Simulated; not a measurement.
# Ag8S12Te3, r2SCAN: a self-consistent calculation at fixed positions

Program: an electronic-structure code (development build), plane waves with its own PAW datasets. The cell is a crystal's, with a point defect. It was generated, and needn't be a real material.

## Input

Lengths are in Å, energies in eV and positions fractional. Keys for the starting density, mixing and convergence are left out.

```yaml
crystal:
  lattice:
    - [3.493951, -0.028228, 6.878308]
    - [3.415389, -5.829694, -0.040372]
    - [6.517164, 5.720085, -6.97184]
  atoms:
    - { symbol: Ag, position: [0.290227, 0.666633, 0.159994] }
    - { symbol: Ag, position: [0.815587, 0.082332, 0.682689] }
    - { symbol: Ag, position: [0.268267, 0.18548, 0.665597] }
    - { symbol: Ag, position: [0.777222, 0.701378, 0.157937] }
    - { symbol: S, position: [0.126018, 0.925052, 0.677] }
    - { symbol: S, position: [0.622885, 0.425601, 0.181041] }
    - { symbol: S, position: [0.98501, 0.824824, 0.066697] }
    - { symbol: S, position: [0.483532, 0.30525, 0.551125] }
    - { symbol: Ag, position: [0.112662, 0.20919, 0.025421] }
    - { symbol: Ag, position: [0.648977, 0.611541, 0.542592] }
    - { symbol: Ag, position: [0.438154, 0.691862, 0.835038] }
    - { symbol: Ag, position: [0.953052, 0.175607, 0.352614] }
    - { symbol: Te, position: [0.10323, 0.660781, 0.50291] }
    - { symbol: Te, position: [0.625995, 0.213554, 0.999306] }
    - { symbol: Te, position: [0.958865, 0.650304, 0.842133] }
    - { symbol: S, position: [0.337938, 0.863845, 0.392479] }
    - { symbol: S, position: [0.848579, 0.384594, 0.86962] }
    - { symbol: S, position: [0.332954, 0.409211, 0.882797] }
    - { symbol: S, position: [0.830386, 0.878873, 0.38197] }
    - { symbol: S, position: [0.477591, 0.964626, 0.053338] }
    - { symbol: S, position: [0.961384, 0.451918, 0.53808] }
    - { symbol: S, position: [0.150579, 0.337449, 0.254571] }
    - { symbol: S, position: [0.672824, 0.851323, 0.769263] }
kpoints:
  mp_grid: { grid: [3, 3, 2], shift: [0.5, 0.5, 0.0] }
magnetization:
  spin_polarized: false
scf:
  occupations: { method: fermi_dirac }
  lower_state_search: "off"
hamiltonian:
  pseudopotentials: { kind: paw }
  xc: r2scan
total_charge: 2
basis:
  ecutwfc: 500
```

## Result

- Free energy: -92696.5034 eV per cell, -4030.2828 eV per atom (its zero depends on the PAW datasets)
- Energy extrapolated to zero smearing: -92696.2266 eV per cell
- Valence electrons: 270
- k-points at the start of the run: 10
- Spin: not polarised

Electrons near each atom are the smooth valence density's integral over a sphere (radii in Å: Ag 1.40, S 1.32, Te 1.40). The spheres may overlap, only waves up to 11 Å⁻¹ are summed, and the values aren't ionic charges.

| Atom | Electrons |
|---|---|
| Ag 1 | 17.91 |
| Ag 2 | 17.97 |
| Ag 3 | 18.00 |
| Ag 4 | 17.98 |
| S 5 | 5.42 |
| S 6 | 5.30 |
| S 7 | 5.26 |
| S 8 | 4.95 |
| Ag 9 | 17.90 |
| Ag 10 | 17.88 |
| Ag 11 | 17.93 |
| Ag 12 | 17.89 |
| Te 13 | 14.22 |
| Te 14 | 14.03 |
| Te 15 | 14.15 |
| S 16 | 4.88 |
| S 17 | 5.42 |
| S 18 | 5.31 |
| S 19 | 5.22 |
| S 20 | 5.16 |
| S 21 | 5.62 |
| S 22 | 4.97 |
| S 23 | 5.38 |

Long-wave Fourier components of the smooth valence density, as its integral over the cell times exp(-iG·r), in electrons:

| h k l | d, Å | Re | Im |
|---|---|---|---|
| 0 0 1 | 10.594 | 9.48 | 17.0 |
| 1 0 0 | 7.229 | 22.6 | 5.82 |
| 1 0 -1 | 6.913 | -14.3 | 8.23 |
| 0 1 0 | 6.558 | -11.5 | 11.9 |
| 0 1 -1 | 5.794 | -10.1 | -7.86 |
| 1 1 -1 | 5.457 | 2.41 | 13.1 |
| 1 1 0 | 5.410 | 3.88 | -13.3 |
| 0 1 1 | 5.381 | 3.75 | 7.65 |
| 1 0 1 | 5.333 | -13.4 | -19.2 |
| 0 0 2 | 5.297 | 6.53 | -27.0 |
| 1 0 -2 | 4.967 | 0.79 | -11.1 |
| 1 -1 0 | 4.445 | 20.3 | 20.4 |
| 1 1 -2 | 4.436 | -14.3 | -13.2 |
| 1 1 1 | 4.362 | -11.5 | -2.36 |

This state isn't known to be the ground state.
